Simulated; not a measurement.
# Rb2Tm2S4, a composed functional: a self-consistent calculation at fixed positions

Program: an electronic-structure code (development build), plane waves with its own PAW datasets. The cell is a known structure type with other elements put in, then strained and with its atoms displaced. It was generated, and needn't be a real material.

## Input

Lengths are in Å, energies in eV and positions fractional. Keys for the starting density, mixing and convergence are left out.

```yaml
crystal:
  lattice:
    - [2.035615, 3.501034, 0.017609]
    - [-2.066778, 3.519026, -0.009539]
    - [0.105655, 0.018132, 15.760321]
  atoms:
    - { symbol: Rb, position: [0.311165, 0.339687, 0.249256] }
    - { symbol: Rb, position: [0.678592, 0.651902, 0.754259] }
    - { symbol: Tm, position: [0.000349, 0.006336, 0.000409] }
    - { symbol: Tm, position: [0.971676, 0.006245, 0.499947] }
    - { symbol: S, position: [0.321519, 0.338918, 0.601422] }
    - { symbol: S, position: [0.697824, 0.640945, 0.09491] }
    - { symbol: S, position: [0.330261, 0.340611, 0.8995] }
    - { symbol: S, position: [0.662229, 0.666049, 0.399207] }
kpoints:
  mp_grid: { grid: [5, 5, 2], shift: [0.0, 0.0, 0.0] }
magnetization:
  spin_polarized: false
scf:
  occupations: { method: fermi_dirac }
  lower_state_search: "off"
hamiltonian:
  pseudopotentials: { kind: paw }
  xc: { exchange: { rpbe: 0.44, b88: 0.56 }, correlation: lda }
basis:
  ecutwfc: 420
```

## Result

- Free energy: -36373.4320 eV per cell, -4546.6790 eV per atom (its zero depends on the PAW datasets)
- Energy extrapolated to zero smearing: -36373.0078 eV per cell
- Valence electrons: 88
- k-points at the start of the run: 26
- Spin: not polarised

Electrons near each atom are the smooth valence density's integral over a sphere (radii in Å: Rb 1.40, Tm 1.40, S 1.32). The spheres may overlap, only waves up to 11 Å⁻¹ are summed, and the values aren't ionic charges.

| Atom | Electrons |
|---|---|
| Rb 1 | 7.48 |
| Rb 2 | 7.49 |
| Tm 3 | 20.77 |
| Tm 4 | 20.74 |
| S 5 | 5.34 |
| S 6 | 5.38 |
| S 7 | 5.36 |
| S 8 | 5.36 |

Long-wave Fourier components of the smooth valence density, as its integral over the cell times exp(-iG·r), in electrons:

| h k l | d, Å | Re | Im |
|---|---|---|---|
| 0 0 1 | 15.759 | 0.42 | 0.13 |
| 0 0 2 | 7.880 | 34.1 | 0.37 |
| 0 0 3 | 5.253 | -0.02 | -0.32 |
| 0 0 4 | 3.940 | 34.2 | -1.02 |
| 0 1 0 | 3.555 | 20.8 | -1.68 |
| 1 0 0 | 3.528 | 23.6 | 2.95 |
| 1 1 0 | 3.510 | 21.5 | 1.30 |
| 0 1 -1 | 3.476 | 1.07 | 0.08 |
| 0 1 1 | 3.461 | -2.15 | -0.30 |
| 1 0 1 | 3.452 | -1.34 | -3.07 |
| 1 0 -1 | 3.434 | 2.55 | -2.03 |
| 1 1 1 | 3.428 | 1.52 | -2.64 |
| 1 1 -1 | 3.424 | -1.47 | -3.38 |
| 0 1 -2 | 3.253 | 36.5 | -1.16 |

This state isn't known to be the ground state.
